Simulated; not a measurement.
# BaDy2CoO5, PBE: a self-consistent calculation at fixed positions

Program: an electronic-structure code (development build), plane waves with its own PAW datasets. The cell matches entry 2002135 of the Crystallography Open Database, at 1.018 times its volume per atom.

## Input

Lengths are in Å, energies in eV and positions fractional. Keys for the starting density, mixing and convergence are left out.

```yaml
crystal:
  lattice:
    - [0.0, 5.832618, 0.0]
    - [3.77742, 0.0, 0.0]
    - [1.88871, 2.916309, -5.791373]
  atoms:
    - { symbol: Ba, position: [0.0, 0.0, 0.0] }
    - { symbol: Dy, position: [0.7036, 0.2036, 0.5928] }
    - { symbol: Dy, position: [0.2964, 0.7964, 0.4072] }
    - { symbol: Co, position: [0.5, 0.5, 0.0] }
    - { symbol: O, position: [0.5, 0.0, 0.0] }
    - { symbol: O, position: [0.109, 0.351, 0.298] }
    - { symbol: O, position: [0.593, 0.351, 0.298] }
    - { symbol: O, position: [0.891, 0.649, 0.702] }
    - { symbol: O, position: [0.407, 0.649, 0.702] }
kpoints:
  mp_grid: { grid: [4, 5, 3], shift: [0.5, 0.0, 0.5] }
magnetization:
  spin_polarized: false
scf:
  occupations: { method: fermi_dirac }
  lower_state_search: "off"
hamiltonian:
  pseudopotentials: { kind: paw }
  xc: pbe
basis:
  ecutwfc: 420
```

## Result

- Free energy: -35126.2323 eV per cell, -3902.9147 eV per atom (its zero depends on the PAW datasets)
- Energy extrapolated to zero smearing: -35125.4332 eV per cell
- Valence electrons: 97
- k-points at the start of the run: 30
- Spin: not polarised

Electrons near each atom are the smooth valence density's integral over a sphere (radii in Å: Ba 1.40, Dy 1.40, Co 1.39, O 0.95). The spheres may overlap, only waves up to 11 Å⁻¹ are summed, and the values aren't ionic charges.

| Atom | Electrons |
|---|---|
| Ba 1 | 7.35 |
| Dy 2 | 18.00 |
| Dy 3 | 18.00 |
| Co 4 | 16.95 |
| O 5 | 5.74 |
| O 6 | 5.62 |
| O 7 | 5.62 |
| O 8 | 5.62 |
| O 9 | 5.62 |

Long-wave Fourier components of the smooth valence density, as the integral over the cell of the density times exp(-iG·r), in electrons:

| h k l | d, Å | Re | Im |
|---|---|---|---|
| 0 0 1 | 5.791 | -7.17 | 0.00 |
| 1 0 0 | 5.209 | -24.2 | 0.00 |
| 1 0 1 | 5.209 | -24.2 | 0.00 |
| 0 1 0 | 3.591 | -7.73 | 0.00 |
| 0 1 1 | 3.591 | -7.73 | 0.00 |
| 1 0 2 | 3.220 | 7.59 | 0.00 |
| 1 0 -1 | 3.220 | 7.59 | 0.00 |
| 1 1 1 | 3.171 | -13.5 | 0.00 |
| 1 -1 0 | 3.171 | -13.5 | 0.00 |
| 2 0 1 | 2.916 | 27.0 | 0.00 |
| 0 0 2 | 2.896 | 15.0 | 0.00 |
| 1 1 0 | 2.781 | 30.5 | 0.00 |
| 1 1 2 | 2.781 | 30.5 | 0.00 |
| 1 -1 1 | 2.781 | 30.5 | 0.00 |

This state isn't known to be the ground state. Spin polarisation was switched off, and a magnetic state may lie much lower.
